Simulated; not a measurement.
# Ag2O2, a composed functional: a self-consistent calculation at fixed positions

Program: an electronic-structure code (development build), plane waves with its own PAW datasets. The cell is a known structure type with other elements put in, at an estimated volume. It was generated, and needn't be a real material.

## Input

Lengths are in Å, energies in eV and positions fractional. Keys for the starting density, mixing and convergence are left out.

```yaml
crystal:
  lattice:
    - [2.574619, 1.890994, 0.0]
    - [2.574619, -1.890994, 0.0]
    - [0.93468, 0.0, -5.567505]
  atoms:
    - { symbol: Ag, position: [0.5, 0.0, 0.0] }
    - { symbol: Ag, position: [0.0, 0.5, 0.5] }
    - { symbol: O, position: [0.42, 0.58, 0.75] }
    - { symbol: O, position: [0.58, 0.42, 0.25] }
kpoints:
  mp_grid: { grid: [4, 4, 2], shift: [0, 0, 0] }
magnetization:
  spin_polarized: false
scf:
  occupations: { method: fermi_dirac, width: 0.1049 }
hamiltonian:
  pseudopotentials: { kind: paw }
  xc: { exchange: pbesol, correlation: pbesol, exx: { coeff: 0.107 } }
basis:
  ecutwfc: 420
```

## Result

The hybrid ran on the mesh above. Its free energy and density were then corrected to a 6×6×3 mesh, by adding the change that a PBEsol run showed between the two meshes.

- Free energy: -16181.2242 eV per cell, -4045.3060 eV per atom (its zero depends on the PAW datasets)
- Valence electrons: 50
- k-points at the start of the run: 14
- Spin: not polarised

Electrons near each atom are the smooth valence density's integral over a sphere (radii in Å: Ag 1.40, O 0.95). The spheres may overlap, only waves up to 11 Å⁻¹ are summed, and the values aren't ionic charges.

| Atom | Electrons |
|---|---|
| Ag 1 | 18.13 |
| Ag 2 | 18.13 |
| O 3 | 5.54 |
| O 4 | 5.54 |

Long-wave Fourier components of the smooth valence density, as its integral over the cell times exp(-iG·r), in electrons:

| h k l | d, Å | Re | Im |
|---|---|---|---|
| 0 1 0 | 3.033 | -7.70 | 0.00 |
| 1 0 0 | 3.033 | -7.70 | 0.00 |
| 0 0 2 | 2.784 | 15.4 | 0.00 |
| 0 1 1 | 2.782 | 19.7 | 0.00 |
| 1 0 1 | 2.782 | -19.7 | 0.00 |
| 0 1 -1 | 2.559 | 25.9 | 0.00 |
| 1 0 -1 | 2.559 | -25.9 | 0.00 |
| 1 1 0 | 2.539 | -14.2 | 0.00 |
| 0 1 2 | 2.160 | 5.72 | 0.00 |
| 1 0 2 | 2.160 | 5.72 | 0.00 |
| 1 1 2 | 2.053 | -23.6 | 0.00 |
| 0 1 -2 | 1.957 | 5.07 | 0.00 |
| 1 0 -2 | 1.957 | 5.07 | 0.00 |
| 1 -1 0 | 1.891 | -12.6 | 0.00 |

This state isn't known to be the ground state.
